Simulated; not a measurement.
# Rh2Pb4, a composed functional: a self-consistent calculation at fixed positions

Program: an electronic-structure code (development build), plane waves with its own PAW datasets. The cell is a known structure type with other elements put in, at an estimated volume. It was generated, and needn't be a real material.

## Input

Lengths are in Å, energies in eV and positions fractional. Keys for the starting density, mixing and convergence are left out.

```yaml
crystal:
  lattice:
    - [-3.39893937, 3.39893937, 2.89343106]
    - [3.39893937, -3.39893937, 2.89343106]
    - [3.39893937, 3.39893937, -2.89343106]
  atoms:
    - { symbol: Rh, position: [0.25, 0.25, 0.0] }
    - { symbol: Rh, position: [0.75, 0.75, 0.0] }
    - { symbol: Pb, position: [0.6636, 0.1636, 0.8272] }
    - { symbol: Pb, position: [0.1636, 0.3364, 0.5] }
    - { symbol: Pb, position: [0.3364, 0.8364, 0.1728] }
    - { symbol: Pb, position: [0.8364, 0.6636, 0.5] }
kpoints:
  mp_grid: { grid: [4, 4, 4], shift: [0.0, 0.0, 0.0] }
magnetization:
  spin_polarized: false
scf:
  occupations: { method: tetrahedron }
  lower_state_search: "off"
hamiltonian:
  pseudopotentials: { kind: paw }
  xc: { exchange: rpbe, correlation: pbe }
basis:
  ecutwfc: 420
```

## Result

- Free energy: -60507.5574 eV per cell, -10084.5929 eV per atom (its zero depends on the PAW datasets)
- Valence electrons: 90
- k-points at the start of the run: 13
- Spin: not polarised

Electrons near each atom are the smooth valence density's integral over a sphere (radii in Å: Rh 1.40, Pb 1.40). The spheres may overlap, only waves up to 11 Å⁻¹ are summed, and the values aren't ionic charges.

| Atom | Electrons |
|---|---|
| Rh 1 | 16.20 |
| Rh 2 | 16.20 |
| Pb 3 | 12.06 |
| Pb 4 | 12.06 |
| Pb 5 | 12.06 |
| Pb 6 | 12.06 |

Long-wave Fourier components of the smooth valence density, as its integral over the cell times exp(-iG·r), in electrons:

| h k l | d, Å | Re | Im |
|---|---|---|---|
| 0 0 1 | 4.807 | 16.8 | 0.00 |
| 1 -1 0 | 4.807 | 16.8 | 0.00 |
| 1 -1 1 | 3.399 | 7.98 | 0.00 |
| 1 -1 -1 | 3.399 | 7.98 | 0.00 |
| 1 1 -1 | 2.893 | 7.97 | 0.00 |
| 0 1 -2 | 2.691 | -20.0 | 0.00 |
| 1 0 1 | 2.691 | -20.0 | 0.00 |
| 1 0 -2 | 2.691 | 20.0 | 0.00 |
| 1 -2 0 | 2.691 | -20.0 | 0.00 |
| 1 -2 1 | 2.691 | 20.0 | 0.00 |
| 2 -1 -1 | 2.691 | -20.0 | 0.00 |
| 0 1 1 | 2.691 | 20.0 | 0.00 |
| 2 -1 0 | 2.691 | 20.0 | 0.00 |
| 0 2 -1 | 2.479 | -24.2 | 0.00 |

This state isn't known to be the ground state.
